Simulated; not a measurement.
# C2PtRb2, PBE: a self-consistent calculation at fixed positions

Program: an electronic-structure code (development build), plane waves with its own PAW datasets. The cell is disordered. It was generated, and needn't be a real material.

## Input

Lengths are in Å, energies in eV and positions fractional. Keys for the starting density, mixing and convergence are left out.

```yaml
crystal:
  lattice:
    - [4.604673, 0.467042, -0.528499]
    - [0.218343, 5.021267, -0.465231]
    - [-0.906485, 0.400402, 5.760255]
  atoms:
    - { symbol: C, position: [0.043174, 0.070891, 0.512111] }
    - { symbol: C, position: [0.404846, 0.20642, 0.704557] }
    - { symbol: Pt, position: [0.495372, 0.46677, 0.042019] }
    - { symbol: Rb, position: [0.066808, 0.029936, 0.03141] }
    - { symbol: Rb, position: [0.579315, 0.678539, 0.562859] }
kpoints:
  mp_grid: { grid: [4, 4, 3], shift: [0.0, 0.0, 0.5] }
magnetization:
  spin_polarized: false
scf:
  occupations: { method: fermi_dirac }
  lower_state_search: "off"
hamiltonian:
  pseudopotentials: { kind: paw }
  xc: pbe
basis:
  ecutwfc: 420
```

## Result

- Free energy: -19550.2742 eV per cell, -3910.0548 eV per atom (its zero depends on the PAW datasets)
- Energy extrapolated to zero smearing: -19550.2202 eV per cell
- Valence electrons: 44
- k-points at the start of the run: 26
- Spin: not polarised

Electrons near each atom are the smooth valence density's integral over a sphere (radii in Å: C 1.06, Pt 1.40, Rb 1.40). The spheres may overlap, only waves up to 11 Å⁻¹ are summed, and the values aren't ionic charges.

| Atom | Electrons |
|---|---|
| C 1 | 3.13 |
| C 2 | 3.21 |
| Pt 3 | 16.79 |
| Rb 4 | 7.52 |
| Rb 5 | 7.51 |

Long-wave Fourier components of the smooth valence density, as its integral over the cell times exp(-iG·r), in electrons:

| h k l | d, Å | Re | Im |
|---|---|---|---|
| 0 0 1 | 5.646 | 11.0 | 0.86 |
| 0 1 0 | 4.988 | -7.15 | -3.13 |
| 1 0 0 | 4.449 | -13.5 | -2.59 |
| 1 0 -1 | 4.035 | -5.64 | -2.32 |
| 0 1 1 | 3.758 | -7.95 | -3.73 |
| 0 1 -1 | 3.719 | -7.56 | -8.24 |
| 1 1 0 | 3.600 | 16.2 | -4.98 |
| 1 1 -1 | 3.356 | 13.3 | 11.1 |
| 1 0 1 | 3.126 | -5.09 | -4.19 |
| 1 -1 0 | 3.097 | 21.7 | -2.26 |
| 1 -1 -1 | 2.956 | 8.34 | -3.29 |
| 0 0 2 | 2.823 | 15.5 | -10.8 |
| 1 1 1 | 2.793 | 12.3 | -0.03 |
| 1 0 -2 | 2.721 | -4.43 | -6.51 |

This state isn't known to be the ground state.
